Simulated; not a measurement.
# Sn, PBE: a self-consistent calculation at fixed positions

Program: an electronic-structure code (development build), plane waves with its own PAW datasets. The system is an isolated atom, molecule or cluster in a periodic box.

## Input

Lengths are in Å, energies in eV and positions fractional. Keys for the starting density, mixing and convergence are left out.

```yaml
crystal:
  lattice:
    - [8.85297, 0.0, 0.0]
    - [0.0, 9.018075, 0.0]
    - [0.0, 0.0, 5.778122]
  atoms:
    - { symbol: Sn, position: [0.533235, 0.285126, 0.536507] }
kpoints:
  mp_grid: { grid: [1, 1, 1], shift: [0.0, 0.0, 0.0] }
magnetization:
  spin_polarized: false
scf:
  occupations: { method: fermi_dirac }
  lower_state_search: "off"
hamiltonian:
  pseudopotentials: { kind: paw }
  xc: pbe
basis:
  ecutwfc: 420
```

## Result

- Free energy: -6020.7344 eV per cell, -6020.7344 eV per atom (its zero depends on the PAW datasets)
- Energy extrapolated to zero smearing: -6020.5645 eV per cell
- Valence electrons: 14
- k-points at the start of the run: 1
- Spin: not polarised

Electrons near each atom are the smooth valence density's integral over a sphere (radii in Å: Sn 1.40). The spheres may overlap, only waves up to 11 Å⁻¹ are summed, and the values aren't ionic charges.

| Atom | Electrons |
|---|---|
| Sn 1 | 11.95 |

Long-wave Fourier components of the smooth valence density, as its integral over the cell times exp(-iG·r), in electrons:

| h k l | d, Å | Re | Im |
|---|---|---|---|
| 0 1 0 | 9.018 | -2.82 | -12.6 |
| 1 0 0 | 8.853 | -12.6 | 2.66 |
| 1 1 0 | 6.318 | 4.95 | 10.8 |
| 1 -1 0 | 6.318 | 0.14 | -11.9 |
| 0 0 1 | 5.778 | -11.5 | 2.69 |
| 0 1 1 | 4.865 | 4.81 | 9.95 |
| 0 1 -1 | 4.865 | -0.10 | 11.0 |
| 1 0 1 | 4.839 | 9.98 | -4.68 |
| 1 0 -1 | 4.839 | 11.0 | 0.23 |
| 0 2 0 | 4.509 | -9.42 | 4.45 |
| 2 0 0 | 4.426 | 9.43 | -4.19 |
| 1 1 1 | 4.264 | -6.33 | -8.18 |
| 1 1 -1 | 4.264 | -2.06 | -10.1 |
| 1 -1 1 | 4.264 | 2.23 | 10.1 |

This state isn't known to be the ground state.
